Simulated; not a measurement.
# CuO6TeBa2, r2SCAN: a self-consistent calculation at fixed positions

Program: an electronic-structure code (development build), plane waves with its own PAW datasets. The cell is strained, with displaced atoms. It was generated, and needn't be a real material.

## Input

Lengths are in Å, energies in eV and positions fractional. Keys for the starting density, mixing and convergence are left out.

```yaml
crystal:
  lattice:
    - [-0.022347, 5.567619, 0.117272]
    - [5.575458, -0.022347, 0.036231]
    - [2.748548, 2.681985, -4.028356]
  atoms:
    - { symbol: Cu, position: [0.002471, 0.001313, 0.998958] }
    - { symbol: O, position: [0.24877, 0.260876, 0.997122] }
    - { symbol: O, position: [0.265404, 0.757318, 0.994664] }
    - { symbol: O, position: [0.756754, 0.737029, 0.995699] }
    - { symbol: O, position: [0.728533, 0.23011, 0.013061] }
    - { symbol: Te, position: [0.501513, 0.501592, 0.993852] }
    - { symbol: O, position: [0.284522, 0.275812, 0.440002] }
    - { symbol: O, position: [0.717628, 0.722992, 0.562895] }
    - { symbol: Ba, position: [0.753838, 0.255371, 0.4957] }
    - { symbol: Ba, position: [0.250802, 0.754584, 0.497518] }
kpoints:
  mp_grid: { grid: [4, 4, 5], shift: [0.5, 0.5, 0.0] }
magnetization:
  spin_polarized: false
scf:
  occupations: { method: fermi_dirac, width: 0.0441 }
  lower_state_search: "off"
hamiltonian:
  pseudopotentials: { kind: paw }
  xc: r2scan
basis:
  ecutwfc: 500
```

## Result

- Free energy: -28969.8899 eV per cell, -2896.9890 eV per atom (its zero depends on the PAW datasets)
- Energy extrapolated to zero smearing: -28969.8743 eV per cell
- Valence electrons: 91
- k-points at the start of the run: 40
- Spin: not polarised

Electrons near each atom are the smooth valence density's integral over a sphere (radii in Å: Cu 1.40, O 0.95, Te 1.40, Ba 1.40). The spheres may overlap, only waves up to 11 Å⁻¹ are summed, and the values aren't ionic charges.

| Atom | Electrons |
|---|---|
| Cu 1 | 18.76 |
| O 2 | 5.81 |
| O 3 | 5.79 |
| O 4 | 5.80 |
| O 5 | 5.78 |
| Te 6 | 15.77 |
| O 7 | 5.85 |
| O 8 | 5.90 |
| Ba 9 | 7.43 |
| Ba 10 | 7.43 |

Long-wave Fourier components of the smooth valence density, as its integral over the cell times exp(-iG·r), in electrons:

| h k l | d, Å | Re | Im |
|---|---|---|---|
| 1 0 0 | 4.700 | 1.39 | -0.16 |
| 0 1 0 | 4.640 | 2.87 | 0.00 |
| 0 1 1 | 4.582 | 1.64 | -0.36 |
| 1 0 1 | 4.515 | 2.30 | -0.44 |
| 0 0 1 | 4.102 | 27.8 | 0.38 |
| 1 -1 0 | 3.955 | 26.9 | -0.43 |
| 1 1 1 | 3.921 | 26.8 | 0.29 |
| 1 1 0 | 2.893 | 20.9 | -0.18 |
| 1 -1 -1 | 2.878 | 21.2 | -0.99 |
| 1 -1 1 | 2.818 | 20.4 | 1.10 |
| 0 2 1 | 2.788 | 20.0 | -1.02 |
| 2 0 1 | 2.782 | 19.9 | -0.43 |
| 1 1 2 | 2.780 | 20.3 | 0.28 |
| 1 0 -1 | 2.497 | 8.74 | 0.02 |

This state isn't known to be the ground state.
